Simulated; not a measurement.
# Ca2W2O8, a composed functional +U: a self-consistent calculation at fixed positions

Program: an electronic-structure code (development build), plane waves with its own PAW datasets. The cell is a slab in vacuum. It was generated, and needn't be a real material.

## Input

Lengths are in Å, energies in eV and positions fractional. Keys for the starting density, mixing and convergence are left out.

```yaml
crystal:
  lattice:
    - [5.582812, 0.0, 0.0]
    - [-0.120721, 5.361233, 0.0]
    - [0.0, 0.0, 16.692823]
  atoms:
    - { symbol: Ca, position: [0.145992, 0.088683, 0.305031] }
    - { symbol: Ca, position: [0.162233, 0.582852, 0.136276] }
    - { symbol: W, position: [0.655152, 0.599882, 0.301558] }
    - { symbol: W, position: [0.652785, 0.08022, 0.134368] }
    - { symbol: O, position: [0.304303, 0.842688, 0.033963] }
    - { symbol: O, position: [0.913316, 0.23107, 0.202419] }
    - { symbol: O, position: [0.00884, 0.322379, 0.030033] }
    - { symbol: O, position: [0.414149, 0.938454, 0.195345] }
    - { symbol: O, position: [0.514754, 0.32693, 0.072754] }
    - { symbol: O, position: [0.401377, 0.435764, 0.240829] }
    - { symbol: O, position: [0.813637, 0.82715, 0.073145] }
    - { symbol: O, position: [0.908474, 0.733985, 0.242784] }
kpoints:
  mp_grid: { grid: [3, 4, 1], shift: [0.5, 0.5, 0.0] }
magnetization:
  spin_polarized: false
scf:
  occupations: { method: fermi_dirac }
  lower_state_search: "off"
hamiltonian:
  pseudopotentials: { kind: paw }
  xc: { exchange: { rpw86: 0.77, pbe: 0.23 }, correlation: pbe }
  hubbard:
    projectors: all-electron-ortho-atomic
    sites: [{ species: W, l: d, u_eff: 2.22 }]
basis:
  ecutwfc: 420
```

## Result

- Free energy: -29108.2276 eV per cell, -2425.6856 eV per atom (its zero depends on the PAW datasets)
- Energy extrapolated to zero smearing: -29107.9798 eV per cell
- Valence electrons: 96
- k-points at the start of the run: 6
- Spin: not polarised

Electrons near each atom are the smooth valence density's integral over a sphere (radii in Å: Ca 1.40, W 1.40, O 0.95). The spheres may overlap, only waves up to 11 Å⁻¹ are summed, and the values aren't ionic charges.

| Atom | Electrons |
|---|---|
| Ca 1 | 8.36 |
| Ca 2 | 8.49 |
| W 3 | 12.38 |
| W 4 | 12.91 |
| O 5 | 5.20 |
| O 6 | 5.62 |
| O 7 | 5.17 |
| O 8 | 5.72 |
| O 9 | 5.55 |
| O 10 | 5.63 |
| O 11 | 5.49 |
| O 12 | 5.67 |

Eigenvalues of the Hubbard occupation matrices (for one spin):

- W 3 5d: 0.14 0.26 0.31 0.44 0.87
- W 4 5d: 0.34 0.35 0.38 0.39 0.40

Long-wave Fourier components of the smooth valence density, as its integral over the cell times exp(-iG·r), in electrons:

| h k l | d, Å | Re | Im |
|---|---|---|---|
| 0 0 1 | 16.693 | 34.8 | -70.2 |
| 0 0 2 | 8.346 | -22.7 | -29.9 |
| 1 0 0 | 5.581 | -3.18 | 5.18 |
| 0 0 3 | 5.564 | 0.70 | 0.29 |
| 0 1 0 | 5.361 | 1.10 | 0.56 |
| 1 0 1 | 5.293 | 4.89 | 3.53 |
| 1 0 -1 | 5.293 | -6.13 | -3.47 |
| 0 1 1 | 5.104 | 5.82 | -2.41 |
| 0 1 -1 | 5.104 | 3.23 | -2.93 |
| 1 0 2 | 4.640 | 4.29 | -0.81 |
| 1 0 -2 | 4.640 | -0.10 | -6.62 |
| 0 1 2 | 4.511 | -0.56 | -8.91 |
| 0 1 -2 | 4.511 | 6.73 | 4.15 |
| 0 0 4 | 4.173 | 5.75 | -17.0 |

This state isn't known to be the ground state.
